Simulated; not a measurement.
# Pd2Ag2Sn2O4, r2SCAN: a self-consistent calculation at fixed positions

Program: an electronic-structure code (development build), plane waves with its own PAW datasets. The cell is a stack of two films. It was generated, and needn't be a real material.

## Input

Lengths are in Å, energies in eV and positions fractional. Keys for the starting density, mixing and convergence are left out.

```yaml
crystal:
  lattice:
    - [6.341706, -0.077702, -0.023454]
    - [0.040772, -3.320137, -0.013649]
    - [-0.041322, 0.045828, 11.118482]
  atoms:
    - { symbol: Pd, position: [0.849738, 0.222631, 0.240148], spin: 1.0 }
    - { symbol: Pd, position: [0.882335, 0.197782, 0.537555], spin: 1.0 }
    - { symbol: Ag, position: [0.368928, 0.678133, 0.081199] }
    - { symbol: Ag, position: [0.339786, 0.703454, 0.374801] }
    - { symbol: Sn, position: [0.307056, 0.446642, 0.791996] }
    - { symbol: Sn, position: [0.807523, 0.941859, 0.794729] }
    - { symbol: O, position: [0.631741, 0.438747, 0.790556] }
    - { symbol: O, position: [0.309874, 0.964085, 0.673395] }
    - { symbol: O, position: [0.98701, 0.466631, 0.797403] }
    - { symbol: O, position: [0.327101, 0.951612, 0.910412] }
kpoints:
  mp_grid: { grid: [3, 5, 2], shift: [0.5, 0.5, 0.5] }
magnetization:
  spin_polarized: true
scf:
  occupations: { method: fermi_dirac, width: 0.0424 }
hamiltonian:
  pseudopotentials: { kind: paw }
  xc: r2scan
basis:
  ecutwfc: 500
```

## Result

- Free energy: -43521.0494 eV per cell, -4352.1049 eV per atom (its zero depends on the PAW datasets)
- Energy extrapolated to zero smearing: -43521.0437 eV per cell
- Valence electrons: 126
- k-points at the start of the run: 15
- Spin: collinear
- Total spin moment of the cell: about 0.2 μB

Electrons near each atom are the smooth valence density's integral over a sphere (radii in Å: Pd 1.40, Ag 1.40, Sn 1.40, O 0.95). The spheres may overlap, only waves up to 11 Å⁻¹ are summed, and the values aren't ionic charges. The spin moments are the program's own, from other spheres that don't overlap.

| Atom | Electrons | Spin moment, μB |
|---|---|---|
| Pd 1 | 16.87 | 0.12 |
| Pd 2 | 16.89 | 0.07 |
| Ag 3 | 17.86 | 0.00 |
| Ag 4 | 17.72 | 0.00 |
| Sn 5 | 12.57 | 0.00 |
| Sn 6 | 12.62 | 0.00 |
| O 7 | 5.82 | 0.00 |
| O 8 | 5.61 | 0.00 |
| O 9 | 5.83 | 0.00 |
| O 10 | 5.69 | 0.00 |

Long-wave Fourier components of the smooth valence density, as its integral over the cell times exp(-iG·r), in electrons:

| h k l | d, Å | Re | Im |
|---|---|---|---|
| 0 0 1 | 11.118 | -0.25 | 9.97 |
| 1 0 0 | 6.340 | -2.28 | -8.84 |
| 0 0 2 | 5.559 | -22.8 | 11.3 |
| 1 0 -1 | 5.525 | -12.2 | -14.4 |
| 1 0 1 | 5.490 | -17.4 | -6.98 |
| 1 0 -2 | 4.195 | -12.3 | -7.04 |
| 1 0 2 | 4.165 | 1.50 | -15.8 |
| 0 0 3 | 3.706 | -18.4 | -17.5 |
| 0 1 0 | 3.319 | -3.46 | 0.78 |
| 1 0 -3 | 3.210 | 10.0 | -47.7 |
| 1 0 3 | 3.189 | -43.1 | 1.10 |
| 0 1 -1 | 3.188 | -13.0 | 9.91 |
| 0 1 1 | 3.174 | -0.62 | 14.0 |
| 2 0 0 | 3.170 | -23.8 | 62.9 |

This state isn't known to be the ground state.
